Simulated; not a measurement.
# Ge2Lu2Au2, PBE: a self-consistent calculation at fixed positions

Program: an electronic-structure code (development build), plane waves with its own PAW datasets. The cell is strained, with displaced atoms. It was generated, and needn't be a real material.

## Input

Lengths are in Å, energies in eV and positions fractional. Keys for the starting density, mixing and convergence are left out.

```yaml
crystal:
  lattice:
    - [4.458362, 0.022152, -0.030266]
    - [-2.209997, 3.912897, 0.000312]
    - [-0.049185, -0.027811, 7.192391]
  atoms:
    - { symbol: Ge, position: [0.309404, 0.614463, 0.325669] }
    - { symbol: Ge, position: [0.630387, 0.299456, 0.788006] }
    - { symbol: Lu, position: [0.008762, 0.026504, 0.01849] }
    - { symbol: Lu, position: [0.042242, 0.912782, 0.501994] }
    - { symbol: Au, position: [0.392265, 0.722071, 0.695738] }
    - { symbol: Au, position: [0.687036, 0.361792, 0.232494] }
kpoints:
  mp_grid: { grid: [5, 5, 3], shift: [0.0, 0.5, 0.5] }
magnetization:
  spin_polarized: false
scf:
  occupations: { method: fermi_dirac, width: 0.0119 }
  lower_state_search: "off"
hamiltonian:
  pseudopotentials: { kind: paw }
  xc: pbe
basis:
  ecutwfc: 420
```

## Result

- Free energy: -64356.2325 eV per cell, -10726.0387 eV per atom (its zero depends on the PAW datasets)
- Energy extrapolated to zero smearing: -64356.2325 eV per cell
- Valence electrons: 116
- k-points at the start of the run: 38
- Spin: not polarised

Electrons near each atom are the smooth valence density's integral over a sphere (radii in Å: Ge 1.40, Lu 1.40, Au 1.40). The spheres may overlap, only waves up to 11 Å⁻¹ are summed, and the values aren't ionic charges.

| Atom | Electrons |
|---|---|
| Ge 1 | 13.23 |
| Ge 2 | 13.11 |
| Lu 3 | 22.77 |
| Lu 4 | 23.11 |
| Au 5 | 18.12 |
| Au 6 | 18.03 |

Long-wave Fourier components of the smooth valence density, as the integral over the cell of the density times exp(-iG·r), in electrons:

| h k l | d, Å | Re | Im |
|---|---|---|---|
| 0 0 1 | 7.192 | -6.94 | -2.19 |
| 0 1 0 | 3.924 | 12.7 | 6.87 |
| 1 0 0 | 3.893 | 10.3 | -4.22 |
| 1 -1 0 | 3.860 | 10.3 | -11.5 |
| 0 0 2 | 3.596 | -1.97 | -2.63 |
| 0 1 -1 | 3.455 | 11.7 | -31.9 |
| 1 0 -1 | 3.446 | -0.27 | 24.2 |
| 0 1 1 | 3.434 | -1.77 | -15.4 |
| 1 -1 -1 | 3.413 | 11.7 | 7.48 |
| 1 0 1 | 3.401 | 6.81 | 4.14 |
| 1 -1 1 | 3.390 | 3.09 | -0.03 |
| 1 0 -2 | 2.662 | 46.8 | -6.74 |
| 0 1 -2 | 2.661 | 39.7 | 17.8 |
| 1 -1 -2 | 2.642 | 39.6 | -1.53 |

This state isn't known to be the ground state.
